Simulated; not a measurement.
# Se4Nb2Na2, PBE with spin-orbit coupling: a self-consistent calculation at fixed positions

Program: an electronic-structure code (development build), plane waves with its own PAW datasets. The cell is a known structure type with other elements put in, then strained and with its atoms displaced. It was generated, and needn't be a real material.

## Input

Lengths are in Å, energies in eV and positions fractional. Keys for the starting density, mixing and convergence are left out.

```yaml
crystal:
  lattice:
    - [1.769692, 3.076707, -0.012836]
    - [-1.762288, 3.072433, -0.01509]
    - [0.009726, -0.069551, 15.563853]
  atoms:
    - { symbol: Se, position: [0.306806, 0.32802, 0.164627] }
    - { symbol: Se, position: [0.764997, 0.551195, 0.641609] }
    - { symbol: Se, position: [0.424744, 0.288853, 0.356443] }
    - { symbol: Se, position: [0.671085, 0.578709, 0.856232] }
    - { symbol: Nb, position: [0.092965, 0.894406, 0.253924], spin: 1, spin_axis: [0.00062, -0.00447, 0.99999] }
    - { symbol: Nb, position: [0.957423, 0.058468, 0.753334], spin: 1, spin_axis: [0.00062, -0.00447, 0.99999] }
    - { symbol: Na, position: [0.902097, 0.018231, 0.999082] }
    - { symbol: Na, position: [0.017704, 0.93735, 0.523289] }
kpoints:
  mp_grid: { grid: [6, 6, 2], shift: [0.0, 0.5, 0.0] }
magnetization:
  noncollinear: true
  spin_orbit: true
scf:
  occupations: { method: fermi_dirac }
hamiltonian:
  pseudopotentials: { kind: paw_fr }
  xc: pbe
basis:
  ecutwfc: 420
```

## Result

- Free energy: -33960.8452 eV per cell, -4245.1057 eV per atom (its zero depends on the PAW datasets)
- Energy extrapolated to zero smearing: -33960.8188 eV per cell
- Valence electrons: 108
- k-points at the start of the run: 72
- Spin: spinor wavefunctions, with every site's spin moment under 0.01 μB

Electrons near each atom are the smooth valence density's integral over a sphere (radii in Å: Se 1.40, Nb 1.40, Na 1.40). The spheres may overlap, only waves up to 11 Å⁻¹ are summed, and the values aren't ionic charges.

| Atom | Electrons |
|---|---|
| Se 1 | 15.50 |
| Se 2 | 15.32 |
| Se 3 | 15.24 |
| Se 4 | 15.35 |
| Nb 5 | 11.71 |
| Nb 6 | 11.55 |
| Na 7 | 8.25 |
| Na 8 | 8.35 |

Long-wave Fourier components of the smooth valence density, as its integral over the cell times exp(-iG·r), in electrons:

| h k l | d, Å | Re | Im |
|---|---|---|---|
| 0 0 1 | 15.563 | -1.85 | 0.04 |
| 0 0 2 | 7.782 | -24.1 | 0.06 |
| 0 0 3 | 5.188 | -0.68 | 9.20 |
| 0 0 4 | 3.891 | -10.5 | -1.15 |
| 0 0 5 | 3.113 | 9.55 | 3.91 |
| 1 1 0 | 3.075 | 11.9 | 2.85 |
| 1 0 0 | 3.066 | 6.71 | 6.46 |
| 0 1 0 | 3.059 | -3.43 | -8.23 |
| 1 1 -1 | 3.021 | -32.7 | -7.22 |
| 1 1 1 | 3.011 | 32.8 | 4.12 |
| 1 0 -1 | 3.010 | 33.3 | -7.84 |
| 1 0 1 | 3.006 | -35.1 | 11.1 |
| 0 1 -1 | 3.005 | 17.1 | 6.48 |
| 0 1 1 | 2.999 | -16.8 | -8.01 |

This state isn't known to be the ground state.
